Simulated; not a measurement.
# Sn2S2Ni3, PBE +U: a self-consistent calculation at fixed positions

Program: an electronic-structure code (development build), plane waves with its own PAW datasets. The cell is strained, with displaced atoms. It was generated, and needn't be a real material.

## Input

Lengths are in Å, energies in eV and positions fractional. Keys for the starting density, mixing and convergence are left out.

```yaml
crystal:
  lattice:
    - [2.710041, 1.640084, 4.35522]
    - [-2.625528, 1.57883, 4.324695]
    - [-0.010791, -3.026061, 4.270802]
  atoms:
    - { symbol: Sn, position: [0.497785, 0.491729, 0.541286] }
    - { symbol: S, position: [0.231089, 0.205963, 0.236] }
    - { symbol: S, position: [0.769067, 0.775045, 0.811105] }
    - { symbol: Ni, position: [0.504483, 0.488052, 0.006473], spin: 2.0 }
    - { symbol: Ni, position: [0.991842, 0.527117, 0.488924], spin: 2.0 }
    - { symbol: Ni, position: [0.500109, 0.975392, 0.505655], spin: 2.0 }
    - { symbol: Sn, position: [0.980216, 0.994707, 0.023963] }
kpoints:
  mp_grid: { grid: [4, 4, 4], shift: [0.0, 0.0, 0.0] }
magnetization:
  spin_polarized: true
scf:
  occupations: { method: fermi_dirac, width: 0.0134 }
hamiltonian:
  pseudopotentials: { kind: paw }
  xc: pbe
  hubbard:
    sites: [{ species: Ni, l: d, u_eff: 3.21 }]
    projectors: all-electron-ortho-atomic
basis:
  ecutwfc: 420
```

## Result

- Free energy: -31369.2729 eV per cell, -4481.3247 eV per atom (its zero depends on the PAW datasets)
- Energy extrapolated to zero smearing: -31369.2720 eV per cell
- Valence electrons: 94
- k-points at the start of the run: 36
- Spin: collinear, with every site's spin moment under 0.01 μB

Electrons near each atom are the smooth valence density's integral over a sphere (radii in Å: Sn 1.40, S 1.32, Ni 1.38). The spheres may overlap, only waves up to 11 Å⁻¹ are summed, and the values aren't ionic charges.

| Atom | Electrons |
|---|---|
| Sn 1 | 12.29 |
| S 2 | 5.77 |
| S 3 | 5.63 |
| Ni 4 | 18.32 |
| Ni 5 | 18.24 |
| Ni 6 | 18.41 |
| Sn 7 | 12.28 |

Long-wave Fourier components of the smooth valence density, as its integral over the cell times exp(-iG·r), in electrons:

| h k l | d, Å | Re | Im |
|---|---|---|---|
| 1 0 0 | 4.427 | -14.8 | 2.42 |
| 0 1 0 | 4.324 | -13.8 | 3.81 |
| 0 0 1 | 4.322 | -13.5 | -0.35 |
| 1 1 1 | 4.315 | 42.6 | 3.64 |
| 1 1 0 | 3.821 | -2.30 | 1.94 |
| 0 1 1 | 3.744 | -2.31 | -6.36 |
| 1 0 1 | 3.729 | -2.46 | -2.93 |
| 1 0 -1 | 2.700 | 5.35 | 5.16 |
| 2 1 1 | 2.691 | 4.89 | -1.87 |
| 1 -1 0 | 2.667 | 6.12 | -2.05 |
| 1 2 1 | 2.649 | 4.29 | 4.40 |
| 0 1 -1 | 2.647 | 5.03 | -2.59 |
| 1 1 2 | 2.617 | 3.44 | -6.59 |
| 2 1 0 | 2.322 | -13.5 | 3.56 |

This state isn't known to be the ground state.
